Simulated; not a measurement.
# Ge2Sc6, PBEsol: a self-consistent calculation at fixed positions

Program: an electronic-structure code (development build), plane waves with its own PAW datasets. The cell is a known structure type with other elements put in, at an estimated volume. It was generated, and needn't be a real material.

## Input

Lengths are in Å, energies in eV and positions fractional. Keys for the starting density, mixing and convergence are left out.

```yaml
crystal:
  lattice:
    - [5.039905, 0.0, 0.0]
    - [-2.519953, 4.36469, 0.0]
    - [0.0, 0.0, 8.937244]
  atoms:
    - { symbol: Ge, position: [0.3333, 0.6667, 0.25] }
    - { symbol: Ge, position: [0.6666, 0.3333, 0.75] }
    - { symbol: Sc, position: [0.0, 0.0, 0.25] }
    - { symbol: Sc, position: [0.0, 0.0, 0.75] }
    - { symbol: Sc, position: [0.3333, 0.6667, 0.583] }
    - { symbol: Sc, position: [0.6666, 0.3333, 0.083] }
    - { symbol: Sc, position: [0.3333, 0.6667, 0.917] }
    - { symbol: Sc, position: [0.6667, 0.3334, 0.417] }
kpoints:
  mp_grid: { grid: [4, 4, 2], shift: [0.0, 0.0, 0.5] }
magnetization:
  spin_polarized: false
scf:
  occupations: { method: fermi_dirac }
  lower_state_search: "off"
hamiltonian:
  pseudopotentials: { kind: paw }
  xc: pbesol
basis:
  ecutwfc: 420
```

## Result

- Free energy: -21177.3369 eV per cell, -2647.1671 eV per atom (its zero depends on the PAW datasets)
- Energy extrapolated to zero smearing: -21177.1165 eV per cell
- Valence electrons: 94
- k-points at the start of the run: 16
- Spin: not polarised

Electrons near each atom are the smooth valence density's integral over a sphere (radii in Å: Ge 1.40, Sc 1.40). The spheres may overlap, only waves up to 11 Å⁻¹ are summed, and the values aren't ionic charges.

| Atom | Electrons |
|---|---|
| Ge 1 | 12.88 |
| Ge 2 | 12.88 |
| Sc 3 | 9.42 |
| Sc 4 | 9.42 |
| Sc 5 | 9.46 |
| Sc 6 | 9.46 |
| Sc 7 | 9.46 |
| Sc 8 | 9.46 |

Long-wave Fourier components of the smooth valence density, as its integral over the cell times exp(-iG·r), in electrons:

| h k l | d, Å | Re | Im |
|---|---|---|---|
| 0 0 2 | 4.469 | -23.1 | 0.00 |
| 0 1 0 | 4.365 | -11.5 | 0.00 |
| 1 -1 0 | 4.365 | -11.5 | -0.01 |
| 1 0 0 | 4.365 | -11.5 | -0.01 |
| 0 1 1 | 3.922 | 5.97 | 0.00 |
| 0 1 -1 | 3.922 | -5.96 | 0.00 |
| 1 -1 1 | 3.922 | 5.97 | 0.00 |
| 1 -1 -1 | 3.922 | -5.97 | 0.00 |
| 1 0 1 | 3.922 | -5.97 | -0.01 |
| 1 0 -1 | 3.922 | 5.96 | 0.00 |
| 0 1 2 | 3.122 | -9.48 | 0.00 |
| 0 1 -2 | 3.122 | -9.47 | 0.00 |
| 1 -1 2 | 3.122 | -9.47 | 0.00 |
| 1 -1 -2 | 3.122 | -9.47 | 0.00 |

This state isn't known to be the ground state.
